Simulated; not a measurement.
# Sc2B4, r2SCAN: a self-consistent calculation at fixed positions

Program: an electronic-structure code (development build), plane waves with its own PAW datasets. The cell is a slab in vacuum. It was generated, and needn't be a real material.

## Input

Lengths are in Å, energies in eV and positions fractional. Keys for the starting density, mixing and convergence are left out.

```yaml
crystal:
  lattice:
    - [3.197824, 0.0, 0.0]
    - [1.651962, -2.839259, 0.0]
    - [0.0, 0.0, 22.73491511]
  atoms:
    - { symbol: Sc, position: [0.025699, 0.98613, 0.4599659] }
    - { symbol: Sc, position: [0.044238, 0.941884, 0.62612572] }
    - { symbol: B, position: [0.338018, 0.323318, 0.37387428] }
    - { symbol: B, position: [0.386673, 0.206723, 0.5401966] }
    - { symbol: B, position: [0.718895, 0.629686, 0.37418158] }
    - { symbol: B, position: [0.715108, 0.601637, 0.52978651] }
kpoints:
  mp_grid: { grid: [6, 6, 1], shift: [0.0, 0.5, 0.0] }
magnetization:
  spin_polarized: false
scf:
  occupations: { method: fermi_dirac }
  lower_state_search: "off"
hamiltonian:
  pseudopotentials: { kind: paw }
  xc: r2scan
efield:
  axis: 3
  dipole_correction: true
basis:
  ecutwfc: 500
```

## Result

- Free energy: -4907.6291 eV per cell, -817.9382 eV per atom (its zero depends on the PAW datasets)
- Energy extrapolated to zero smearing: -4907.5702 eV per cell
- Valence electrons: 34
- k-points at the start of the run: 18
- Spin: not polarised

Electrons near each atom are the smooth valence density's integral over a sphere (radii in Å: Sc 1.40, B 1.15). The spheres may overlap, only waves up to 11 Å⁻¹ are summed, and the values aren't ionic charges.

| Atom | Electrons |
|---|---|
| Sc 1 | 9.71 |
| Sc 2 | 9.40 |
| B 3 | 2.80 |
| B 4 | 2.97 |
| B 5 | 2.80 |
| B 6 | 3.00 |

Long-wave Fourier components of the smooth valence density, as its integral over the cell times exp(-iG·r), in electrons:

| h k l | d, Å | Re | Im |
|---|---|---|---|
| 0 0 1 | 22.735 | -28.1 | 2.08 |
| 0 0 2 | 11.367 | 14.1 | -2.14 |
| 0 0 3 | 7.578 | -0.49 | -0.32 |
| 0 0 4 | 5.684 | -5.94 | 4.03 |
| 0 0 5 | 4.547 | 4.17 | -7.03 |
| 0 0 6 | 3.789 | 1.68 | 7.81 |
| 0 0 7 | 3.248 | -6.08 | -6.06 |
| 0 0 8 | 2.842 | 5.72 | 2.77 |
| 0 1 0 | 2.839 | 9.35 | 1.92 |
| 0 1 1 | 2.817 | -9.25 | 1.87 |
| 0 1 -1 | 2.817 | -6.63 | -4.62 |
| 1 1 0 | 2.808 | 8.81 | -0.38 |
| 1 1 1 | 2.787 | -7.72 | 3.70 |
| 1 1 -1 | 2.787 | -6.91 | -2.64 |

This state isn't known to be the ground state.
